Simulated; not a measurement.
# LaO6Tl2Ru, PBE: a self-consistent calculation at fixed positions

Program: an electronic-structure code (development build), plane waves with its own PAW datasets. The cell is a known structure type with other elements put in, then strained and with its atoms displaced. It was generated, and needn't be a real material.

## Input

Lengths are in Å, energies in eV and positions fractional. Keys for the starting density, mixing and convergence are left out.

```yaml
crystal:
  lattice:
    - [2.86639, 2.889732, 4.038795]
    - [2.876534, -2.959188, 4.097392]
    - [5.804281, -0.007059, -0.00989]
  atoms:
    - { symbol: La, position: [0.502858, 0.49361, 0.012061] }
    - { symbol: O, position: [0.206678, 0.754826, 0.295461] }
    - { symbol: O, position: [0.780585, 0.266984, 0.709168] }
    - { symbol: O, position: [0.796283, 0.252922, 0.248638] }
    - { symbol: O, position: [0.189682, 0.756524, 0.76795] }
    - { symbol: Tl, position: [0.738945, 0.742693, 0.262111] }
    - { symbol: Tl, position: [0.255787, 0.26424, 0.738395] }
    - { symbol: Ru, position: [0.988302, 0.006648, 0.496883] }
    - { symbol: O, position: [0.269401, 0.193296, 0.262397] }
    - { symbol: O, position: [0.740801, 0.814111, 0.721822] }
kpoints:
  mp_grid: { grid: [4, 4, 4], shift: [0.5, 0.5, 0.0] }
magnetization:
  spin_polarized: false
scf:
  occupations: { method: fermi_dirac }
  lower_state_search: "off"
hamiltonian:
  pseudopotentials: { kind: paw }
  xc: pbe
basis:
  ecutwfc: 420
```

## Result

- Free energy: -38419.6798 eV per cell, -3841.9680 eV per atom (its zero depends on the PAW datasets)
- Energy extrapolated to zero smearing: -38419.6198 eV per cell
- Valence electrons: 89
- k-points at the start of the run: 32
- Spin: not polarised

Electrons near each atom are the smooth valence density's integral over a sphere (radii in Å: La 1.40, O 0.95, Tl 1.40, Ru 1.40). The spheres may overlap, only waves up to 11 Å⁻¹ are summed, and the values aren't ionic charges.

| Atom | Electrons |
|---|---|
| La 1 | 8.69 |
| O 2 | 5.68 |
| O 3 | 5.66 |
| O 4 | 5.74 |
| O 5 | 5.63 |
| Tl 6 | 11.13 |
| Tl 7 | 11.13 |
| Ru 8 | 16.51 |
| O 9 | 5.68 |
| O 10 | 5.72 |

Long-wave Fourier components of the smooth valence density, as its integral over the cell times exp(-iG·r), in electrons:

| h k l | d, Å | Re | Im |
|---|---|---|---|
| 0 1 0 | 4.791 | 7.82 | -0.86 |
| 0 0 1 | 4.748 | -10.5 | -0.81 |
| 1 0 0 | 4.711 | 9.41 | 1.25 |
| 1 1 1 | 4.706 | -10.8 | -0.81 |
| 0 1 1 | 4.126 | -10.2 | -0.19 |
| 1 0 1 | 4.113 | -10.4 | -0.74 |
| 1 1 0 | 4.072 | 9.95 | 1.00 |
| 1 -1 0 | 2.924 | 17.4 | -0.30 |
| 0 1 -1 | 2.922 | -18.2 | 0.47 |
| 1 2 1 | 2.907 | -18.5 | -0.28 |
| 1 1 2 | 2.902 | 18.0 | 1.68 |
| 1 0 -1 | 2.890 | -17.7 | -2.03 |
| 2 1 1 | 2.867 | -18.4 | -1.23 |
| 1 -1 1 | 2.498 | -7.44 | -1.56 |

This state isn't known to be the ground state.
